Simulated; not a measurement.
# Rh3C2Er, r2SCAN: a self-consistent calculation at fixed positions

Program: an electronic-structure code (development build), plane waves with its own PAW datasets. The cell is a known structure type with other elements put in, at an estimated volume. It was generated, and needn't be a real material.

## Input

Lengths are in Å, energies in eV and positions fractional. Keys for the starting density, mixing and convergence are left out.

```yaml
crystal:
  lattice:
    - [5.3879, 0.0, 0.0]
    - [2.69395, -4.668504, 0.0]
    - [0.048889, 0.0, -3.11933]
  atoms:
    - { symbol: Rh, position: [0.5, 0.5, 0.5] }
    - { symbol: Rh, position: [0.0, 0.5, 0.5] }
    - { symbol: C, position: [0.336, 0.328, 0.0] }
    - { symbol: C, position: [0.664, 0.672, 0.0] }
    - { symbol: Er, position: [0.0, 0.0, 0.0] }
    - { symbol: Rh, position: [0.5, 0.0, 0.5] }
kpoints:
  mp_grid: { grid: [4, 4, 6], shift: [0.0, 0.0, 0.5] }
magnetization:
  spin_polarized: false
scf:
  occupations: { method: fermi_dirac, width: 0.1422 }
  lower_state_search: standard
hamiltonian:
  pseudopotentials: { kind: paw }
  xc: r2scan
basis:
  ecutwfc: 500
```

## Result

- Free energy: -31846.3770 eV per cell, -5307.7295 eV per atom (its zero depends on the PAW datasets)
- Energy extrapolated to zero smearing: -31846.0204 eV per cell
- Valence electrons: 81
- k-points at the start of the run: 30
- Spin: not polarised

Electrons near each atom are the smooth valence density's integral over a sphere (radii in Å: Rh 1.40, C 1.06, Er 1.40). The spheres may overlap, only waves up to 11 Å⁻¹ are summed, and the values aren't ionic charges.

| Atom | Electrons |
|---|---|
| Rh 1 | 16.59 |
| Rh 2 | 16.59 |
| C 3 | 3.71 |
| C 4 | 3.71 |
| Er 5 | 20.04 |
| Rh 6 | 16.64 |

Long-wave Fourier components of the smooth valence density, as its integral over the cell times exp(-iG·r), in electrons:

| h k l | d, Å | Re | Im |
|---|---|---|---|
| 0 1 0 | 4.668 | 1.18 | 0.00 |
| 1 0 0 | 4.666 | 0.91 | 0.00 |
| 1 1 0 | 4.666 | 0.91 | 0.00 |
| 0 0 1 | 3.119 | -13.5 | 0.00 |
| 1 2 0 | 2.695 | 7.60 | 0.00 |
| 1 -1 0 | 2.695 | 7.60 | 0.00 |
| 2 1 0 | 2.694 | 7.61 | 0.00 |
| 1 0 1 | 2.610 | 20.6 | 0.00 |
| 1 1 1 | 2.610 | 20.6 | 0.00 |
| 0 1 1 | 2.594 | 20.6 | 0.00 |
| 0 1 -1 | 2.594 | 20.6 | 0.00 |
| 1 0 -1 | 2.577 | 20.3 | 0.00 |
| 1 1 -1 | 2.577 | 20.3 | 0.00 |
| 0 2 0 | 2.334 | 35.0 | 0.00 |

This state isn't known to be the ground state.
